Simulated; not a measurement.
# Fe2B2Al, r2SCAN: a self-consistent calculation at fixed positions

Program: an electronic-structure code (development build), plane waves with its own PAW datasets. The cell is a crystal's, with a point defect. It was generated, and needn't be a real material.

## Input

Lengths are in Å, energies in eV and positions fractional. Keys for the starting density, mixing and convergence are left out.

```yaml
crystal:
  lattice:
    - [2.818186, -0.00802, 0.012302]
    - [1.424189, -5.355364, 0.032754]
    - [-0.012027, 0.013817, -2.801008]
  atoms:
    - { symbol: Fe, position: [0.125971, 0.702059, 0.005533] }
    - { symbol: B, position: [0.861356, 0.307294, 0.060559] }
    - { symbol: Al, position: [0.532723, 0.972081, 0.470994] }
    - { symbol: B, position: [0.694501, 0.593489, 0.492818] }
    - { symbol: Fe, position: [0.351754, 0.378333, 0.473717] }
kpoints:
  mp_grid: { grid: [7, 4, 6], shift: [0.0, 0.5, 0.0] }
magnetization:
  spin_polarized: false
scf:
  occupations: { method: fermi_dirac, width: 0.027 }
  lower_state_search: "off"
hamiltonian:
  pseudopotentials: { kind: paw }
  xc: r2scan
basis:
  ecutwfc: 500
```

## Result

- Free energy: -9822.1691 eV per cell, -1964.4338 eV per atom (its zero depends on the PAW datasets)
- Energy extrapolated to zero smearing: -9822.1655 eV per cell
- Valence electrons: 41
- k-points at the start of the run: 84
- Spin: not polarised

Electrons near each atom are the smooth valence density's integral over a sphere (radii in Å: Fe 1.40, B 1.15, Al 1.40). The spheres may overlap, only waves up to 11 Å⁻¹ are summed, and the values aren't ionic charges.

| Atom | Electrons |
|---|---|
| Fe 1 | 17.02 |
| B 2 | 3.29 |
| Al 3 | 2.95 |
| B 4 | 4.00 |
| Fe 5 | 17.92 |

Long-wave Fourier components of the smooth valence density, as its integral over the cell times exp(-iG·r), in electrons:

| h k l | d, Å | Re | Im |
|---|---|---|---|
| 0 1 0 | 5.351 | -15.5 | 3.19 |
| 0 0 1 | 2.801 | -0.45 | -2.91 |
| 1 1 0 | 2.729 | 3.72 | 18.3 |
| 1 0 0 | 2.721 | 1.09 | -14.3 |
| 0 2 0 | 2.675 | -8.52 | 4.46 |
| 0 1 -1 | 2.492 | 5.88 | 13.8 |
| 0 1 1 | 2.471 | 3.49 | 16.7 |
| 1 2 0 | 2.217 | -1.97 | -3.70 |
| 1 -1 0 | 2.205 | 0.98 | -2.97 |
| 1 1 -1 | 1.965 | 3.62 | -0.57 |
| 1 0 -1 | 1.958 | 12.1 | -0.01 |
| 1 0 1 | 1.946 | 9.72 | 1.01 |
| 0 2 -1 | 1.944 | -8.67 | -12.2 |
| 1 1 1 | 1.944 | 6.40 | -0.70 |

This state isn't known to be the ground state.
